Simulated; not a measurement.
# O3Cu2Gd, PBE +U: a self-consistent calculation at fixed positions

Program: an electronic-structure code (development build), plane waves with its own PAW datasets. The cell is a known structure type with other elements put in, at an estimated volume. It was generated, and needn't be a real material.

## Input

Lengths are in Å, energies in eV and positions fractional. Keys for the starting density, mixing and convergence are left out.

```yaml
crystal:
  lattice:
    - [3.89569156, 0.0, 0.0]
    - [1.94784628, -5.72908367, 0.0]
    - [0.0, 0.0, -3.46096594]
  atoms:
    - { symbol: O, position: [0.5, 0.0, 0.0], spin: 0.0 }
    - { symbol: Cu, position: [0.3342, 0.3316, 0.0], spin: 1.0 }
    - { symbol: Cu, position: [0.6658, 0.6684, 0.0], spin: 1.0 }
    - { symbol: O, position: [0.1699, 0.6602, 0.0], spin: 0.0 }
    - { symbol: O, position: [0.8301, 0.3398, 0.0], spin: 0.0 }
    - { symbol: Gd, position: [0.0, 0.0, 0.5], spin: -7.0 }
kpoints:
  mp_grid: { grid: [5, 3, 5], shift: [0.0, 0.0, 0.0] }
magnetization:
  spin_polarized: true
scf:
  occupations: { method: fermi_dirac }
hamiltonian:
  pseudopotentials: { kind: paw }
  xc: pbe
  hubbard:
    projectors: all-electron-ortho-atomic
    sites:
      - { species: Gd, l: f, u_eff: 2.41 }
      - { species: O, l: p, u_eff: 0.0 }
    v: [{ species: [Gd, O], l: [f, p], v: 1.22, r_cut: 3.126 }]
basis:
  ecutwfc: 420
```

## Result

- Free energy: -24285.9194 eV per cell, -4047.6532 eV per atom (its zero depends on the PAW datasets)
- Energy extrapolated to zero smearing: -24285.8836 eV per cell
- Valence electrons: 74
- k-points at the start of the run: 24
- Spin: collinear
- Total spin moment of the cell: about -7.0 μB

Electrons near each atom are the smooth valence density's integral over a sphere (radii in Å: O 0.95, Cu 1.40, Gd 1.40). The spheres may overlap, only waves up to 11 Å⁻¹ are summed, and the values aren't ionic charges. The spin moments are the program's own, from other spheres that don't overlap.

| Atom | Electrons | Spin moment, μB |
|---|---|---|
| O 1 | 5.69 | 0.01 |
| Cu 2 | 19.37 | 0.02 |
| Cu 3 | 19.37 | 0.02 |
| O 4 | 5.69 | 0.01 |
| O 5 | 5.69 | 0.01 |
| Gd 6 | 15.59 | -6.87 |

Long-wave Fourier components of the smooth valence density, as its integral over the cell times exp(-iG·r), in electrons:

| h k l | d, Å | Re | Im |
|---|---|---|---|
| 0 1 0 | 5.729 | -2.63 | 0.00 |
| 1 0 0 | 3.688 | -3.89 | 0.00 |
| 1 1 0 | 3.688 | -3.89 | 0.00 |
| 0 0 1 | 3.461 | 33.7 | 0.00 |
| 0 1 1 | 2.962 | -24.6 | 0.00 |
| 0 1 -1 | 2.962 | -24.6 | 0.00 |
| 0 2 0 | 2.865 | -4.20 | 0.00 |
| 1 -1 0 | 2.727 | 24.7 | 0.00 |
| 1 2 0 | 2.727 | 24.7 | 0.00 |
| 1 0 1 | 2.524 | -22.4 | 0.00 |
| 1 0 -1 | 2.524 | -22.4 | 0.00 |
| 1 1 1 | 2.524 | -22.4 | 0.00 |
| 1 1 -1 | 2.524 | -22.4 | 0.00 |
| 0 2 1 | 2.207 | -19.8 | 0.00 |

This state isn't known to be the ground state.
